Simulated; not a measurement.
# Er2Tl6Rh4Si4, PBE: a self-consistent calculation at fixed positions

Program: an electronic-structure code (development build), plane waves with its own PAW datasets. The cell is a stack of two films. It was generated, and needn't be a real material.

## Input

Lengths are in Å, energies in eV and positions fractional. Keys for the starting density, mixing and convergence are left out.

```yaml
crystal:
  lattice:
    - [6.07934, -0.031386, -0.025441]
    - [0.024095, -4.689857, -0.050337]
    - [-0.05169, 0.133219, 12.488676]
  atoms:
    - { symbol: Er, position: [0.621847, 0.177802, 0.23766] }
    - { symbol: Er, position: [0.126541, 0.244187, 0.535252] }
    - { symbol: Tl, position: [0.113233, 0.113013, 0.236254] }
    - { symbol: Tl, position: [0.58744, 0.228598, 0.51247] }
    - { symbol: Tl, position: [0.84203, 0.709605, 0.053773] }
    - { symbol: Tl, position: [0.373245, 0.618488, 0.361625] }
    - { symbol: Tl, position: [0.37044, 0.63216, 0.073205] }
    - { symbol: Tl, position: [0.77687, 0.58693, 0.381904] }
    - { symbol: Rh, position: [0.814987, 0.119132, 0.847779] }
    - { symbol: Rh, position: [0.157968, 0.647862, 0.89062] }
    - { symbol: Rh, position: [0.559187, 0.398707, 0.747303] }
    - { symbol: Rh, position: [0.194751, 0.856689, 0.699105] }
    - { symbol: Si, position: [0.403199, 0.06698, 0.86088] }
    - { symbol: Si, position: [0.693039, 0.659763, 0.897679] }
    - { symbol: Si, position: [0.992699, 0.429298, 0.746128] }
    - { symbol: Si, position: [0.683232, 0.929286, 0.722521] }
kpoints:
  mp_grid: { grid: [3, 4, 2], shift: [0.5, 0.5, 0.0] }
magnetization:
  spin_polarized: false
scf:
  occupations: { method: fermi_dirac }
  lower_state_search: "off"
hamiltonian:
  pseudopotentials: { kind: paw }
  xc: pbe
basis:
  ecutwfc: 420
```

## Result

- Free energy: -120986.5192 eV per cell, -7561.6575 eV per atom (its zero depends on the PAW datasets)
- Energy extrapolated to zero smearing: -120985.8653 eV per cell
- Valence electrons: 206
- k-points at the start of the run: 12
- Spin: not polarised

Electrons near each atom are the smooth valence density's integral over a sphere (radii in Å: Er 1.40, Tl 1.40, Rh 1.40, Si 1.40). The spheres may overlap, only waves up to 11 Å⁻¹ are summed, and the values aren't ionic charges.

| Atom | Electrons |
|---|---|
| Er 1 | 20.09 |
| Er 2 | 20.04 |
| Tl 3 | 11.32 |
| Tl 4 | 11.47 |
| Tl 5 | 11.60 |
| Tl 6 | 11.54 |
| Tl 7 | 11.37 |
| Tl 8 | 11.61 |
| Rh 9 | 17.04 |
| Rh 10 | 16.39 |
| Rh 11 | 16.65 |
| Rh 12 | 16.19 |
| Si 13 | 3.49 |
| Si 14 | 4.06 |
| Si 15 | 3.77 |
| Si 16 | 4.39 |

Long-wave Fourier components of the smooth valence density, as its integral over the cell times exp(-iG·r), in electrons:

| h k l | d, Å | Re | Im |
|---|---|---|---|
| 0 0 1 | 12.486 | -3.36 | 13.1 |
| 0 0 2 | 6.243 | -22.2 | 15.4 |
| 1 0 0 | 6.079 | -5.08 | -1.37 |
| 1 0 -1 | 5.483 | -6.99 | -3.96 |
| 1 0 1 | 5.448 | 15.4 | 23.7 |
| 0 1 0 | 4.689 | -7.15 | -16.5 |
| 0 1 -1 | 4.421 | 3.65 | 31.9 |
| 1 0 -2 | 4.373 | 32.3 | -12.3 |
| 0 1 1 | 4.359 | -5.93 | 33.0 |
| 1 0 2 | 4.338 | 2.35 | -9.47 |
| 0 0 3 | 4.162 | -17.5 | 3.39 |
| 0 1 -2 | 3.788 | -9.59 | 24.6 |
| 1 1 0 | 3.731 | 35.8 | 14.4 |
| 0 1 2 | 3.711 | -25.7 | -1.41 |

This state isn't known to be the ground state.
